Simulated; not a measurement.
# Cu2Ga2S4, PBE: a self-consistent calculation at fixed positions

Program: an electronic-structure code (development build), plane waves with its own PAW datasets. The cell is disordered. It was generated, and needn't be a real material.

## Input

Lengths are in Å, energies in eV and positions fractional. Keys for the starting density, mixing and convergence are left out.

```yaml
crystal:
  lattice:
    - [5.318129, 0.298098, 0.927698]
    - [-0.53747, 5.812005, 0.087587]
    - [-0.096003, -0.165476, 5.477839]
  atoms:
    - { symbol: Cu, position: [0.369396, 0.432572, 0.357193] }
    - { symbol: Cu, position: [0.026814, 0.038764, 0.264891] }
    - { symbol: Ga, position: [0.87325, 0.61314, 0.544397] }
    - { symbol: Ga, position: [0.397025, 0.815432, 0.713641] }
    - { symbol: S, position: [0.09952, 0.424529, 0.945043] }
    - { symbol: S, position: [0.550244, 0.281194, 0.782025] }
    - { symbol: S, position: [0.942707, 0.02899, 0.776467] }
    - { symbol: S, position: [0.728158, 0.70306, 0.06418] }
kpoints:
  mp_grid: { grid: [4, 3, 4], shift: [0.0, 0.0, 0.5] }
magnetization:
  spin_polarized: false
scf:
  occupations: { method: fermi_dirac }
  lower_state_search: "off"
hamiltonian:
  pseudopotentials: { kind: paw }
  xc: pbe
basis:
  ecutwfc: 420
```

## Result

- Free energy: -24420.6798 eV per cell, -3052.5850 eV per atom (its zero depends on the PAW datasets)
- Energy extrapolated to zero smearing: -24420.6095 eV per cell
- Valence electrons: 88
- k-points at the start of the run: 24
- Spin: not polarised

Electrons near each atom are the smooth valence density's integral over a sphere (radii in Å: Cu 1.40, Ga 1.40, S 1.32). The spheres may overlap, only waves up to 11 Å⁻¹ are summed, and the values aren't ionic charges.

| Atom | Electrons |
|---|---|
| Cu 1 | 18.00 |
| Cu 2 | 17.99 |
| Ga 3 | 11.68 |
| Ga 4 | 11.62 |
| S 5 | 5.01 |
| S 6 | 5.04 |
| S 7 | 5.08 |
| S 8 | 5.06 |

Long-wave Fourier components of the smooth valence density, as the integral over the cell of the density times exp(-iG·r), in electrons:

| h k l | d, Å | Re | Im |
|---|---|---|---|
| 0 1 0 | 5.834 | -5.01 | 3.47 |
| 0 0 1 | 5.417 | -15.6 | -7.74 |
| 1 0 0 | 5.341 | 7.09 | -9.31 |
| 1 0 1 | 4.130 | -5.60 | -8.36 |
| 1 -1 0 | 4.003 | 26.1 | 3.19 |
| 0 1 -1 | 3.986 | 24.4 | -3.22 |
| 0 1 1 | 3.953 | -3.20 | -3.28 |
| 1 1 0 | 3.879 | 10.5 | 0.86 |
| 1 0 -1 | 3.543 | 10.1 | 15.3 |
| 1 -1 1 | 3.421 | -1.65 | -27.9 |
| 1 1 1 | 3.323 | 10.4 | -19.3 |
| 1 -1 -1 | 3.049 | -9.94 | 38.1 |
| 1 1 -1 | 3.008 | -10.4 | 8.10 |
| 0 2 0 | 2.917 | 16.9 | 2.37 |

This state isn't known to be the ground state.
